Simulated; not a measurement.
# F6CdPt, PBE: a self-consistent calculation at fixed positions

Program: an electronic-structure code (development build), plane waves with its own PAW datasets. The cell is strained, with displaced atoms. It was generated, and needn't be a real material.

## Input

Lengths are in Å, energies in eV and positions fractional. Keys for the starting density, mixing and convergence are left out.

```yaml
crystal:
  lattice:
    - [5.260179, 0.005062, 0.071457]
    - [-2.625705, 4.458918, -0.065053]
    - [-2.560573, 1.45237, 4.976017]
  atoms:
    - { symbol: F, position: [0.251825, 0.082246, 0.791473] }
    - { symbol: F, position: [0.913565, 0.374784, 0.788033] }
    - { symbol: F, position: [0.624922, 0.746038, 0.792828] }
    - { symbol: F, position: [0.759382, 0.919589, 0.220283] }
    - { symbol: F, position: [0.084849, 0.626941, 0.214335] }
    - { symbol: F, position: [0.376956, 0.244673, 0.211091] }
    - { symbol: Cd, position: [0.500329, 0.510171, 0.503265] }
    - { symbol: Pt, position: [0.000851, 0.006381, 0.99582] }
kpoints:
  mp_grid: { grid: [4, 4, 4], shift: [0.5, 0.0, 0.5] }
magnetization:
  spin_polarized: false
scf:
  occupations: { method: fermi_dirac }
  lower_state_search: "off"
hamiltonian:
  pseudopotentials: { kind: paw }
  xc: pbe
basis:
  ecutwfc: 420
```

## Result

- Free energy: -25624.3790 eV per cell, -3203.0474 eV per atom (its zero depends on the PAW datasets)
- Energy extrapolated to zero smearing: -25624.3790 eV per cell
- Valence electrons: 80
- k-points at the start of the run: 32
- Spin: not polarised

Electrons near each atom are the smooth valence density's integral over a sphere (radii in Å: F 0.96, Cd 1.40, Pt 1.40). The spheres may overlap, only waves up to 11 Å⁻¹ are summed, and the values aren't ionic charges.

| Atom | Electrons |
|---|---|
| F 1 | 6.71 |
| F 2 | 6.70 |
| F 3 | 6.72 |
| F 4 | 6.70 |
| F 5 | 6.68 |
| F 6 | 6.71 |
| Cd 7 | 18.50 |
| Pt 8 | 17.55 |

Long-wave Fourier components of the smooth valence density, as the integral over the cell of the density times exp(-iG·r), in electrons:

| h k l | d, Å | Re | Im |
|---|---|---|---|
| 0 0 1 | 5.020 | 6.74 | 0.53 |
| 1 0 0 | 4.362 | -0.38 | 0.06 |
| 1 -1 -1 | 4.299 | -0.43 | -1.51 |
| 0 1 0 | 4.293 | -0.36 | 0.47 |
| 1 -1 0 | 3.932 | 31.0 | 0.79 |
| 1 0 -1 | 3.856 | 30.6 | 0.01 |
| 0 1 1 | 3.816 | 30.5 | -2.08 |
| 1 0 1 | 2.921 | 21.5 | -0.66 |
| 0 1 -1 | 2.896 | 21.4 | -0.94 |
| 1 -1 -2 | 2.853 | 21.8 | 1.04 |
| 2 -1 -1 | 2.629 | 6.84 | 1.18 |
| 1 1 0 | 2.591 | 7.25 | -1.20 |
| 1 -2 -1 | 2.586 | 6.09 | 2.25 |
| 1 -1 1 | 2.543 | -3.33 | -0.33 |

This state isn't known to be the ground state.
